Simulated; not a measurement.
# ZrNi3B2, r2SCAN: a self-consistent calculation at fixed positions

Program: an electronic-structure code (development build), plane waves with its own PAW datasets. The cell is a known structure type with other elements put in, then strained and with its atoms displaced. It was generated, and needn't be a real material.

## Input

Lengths are in Å, energies in eV and positions fractional. Keys for the starting density, mixing and convergence are left out.

```yaml
crystal:
  lattice:
    - [2.406046, 4.150825, -0.016919]
    - [-2.420389, 4.159106, -0.010084]
    - [-0.004277, -0.009755, 3.01248]
  atoms:
    - { symbol: Zr, position: [0.993815, 0.98845, 0.022405] }
    - { symbol: Ni, position: [0.477355, 0.516515, 0.514072] }
    - { symbol: Ni, position: [0.476665, 0.05517, 0.4282] }
    - { symbol: Ni, position: [0.951279, 0.524133, 0.487829] }
    - { symbol: B, position: [0.322382, 0.351743, 0.055789] }
    - { symbol: B, position: [0.67452, 0.681848, 0.071364] }
kpoints:
  mp_grid: { grid: [4, 4, 6], shift: [0.5, 0.5, 0.5] }
magnetization:
  spin_polarized: false
scf:
  occupations: { method: fermi_dirac }
  lower_state_search: "off"
hamiltonian:
  pseudopotentials: { kind: paw }
  xc: r2scan
basis:
  ecutwfc: 500
```

## Result

- Free energy: -22044.9430 eV per cell, -3674.1572 eV per atom (its zero depends on the PAW datasets)
- Energy extrapolated to zero smearing: -22044.8744 eV per cell
- Valence electrons: 72
- k-points at the start of the run: 48
- Spin: not polarised

Electrons near each atom are the smooth valence density's integral over a sphere (radii in Å: Zr 1.40, Ni 1.38, B 1.15). The spheres may overlap, only waves up to 11 Å⁻¹ are summed, and the values aren't ionic charges.

| Atom | Electrons |
|---|---|
| Zr 1 | 10.13 |
| Ni 2 | 18.64 |
| Ni 3 | 18.87 |
| Ni 4 | 18.81 |
| B 5 | 3.63 |
| B 6 | 3.53 |

Long-wave Fourier components of the smooth valence density, as its integral over the cell times exp(-iG·r), in electrons:

| h k l | d, Å | Re | Im |
|---|---|---|---|
| 0 1 0 | 4.180 | -10.1 | -0.52 |
| 1 0 0 | 4.167 | -9.56 | 0.53 |
| 1 1 0 | 4.155 | -9.09 | 2.41 |
| 0 0 1 | 3.012 | -31.2 | -7.90 |
| 1 0 -1 | 2.448 | 15.1 | -3.30 |
| 1 1 -1 | 2.446 | 13.1 | -7.25 |
| 0 1 -1 | 2.445 | 18.9 | 6.40 |
| 0 1 1 | 2.443 | 15.6 | -4.37 |
| 1 0 1 | 2.435 | 14.5 | 2.83 |
| 1 1 1 | 2.431 | 14.8 | 6.91 |
| 1 -1 0 | 2.413 | -3.55 | -8.14 |
| 1 2 0 | 2.406 | -4.21 | 7.54 |
| 2 1 0 | 2.399 | -4.51 | -7.72 |
| 0 2 0 | 2.090 | 32.1 | -11.8 |

This state isn't known to be the ground state.
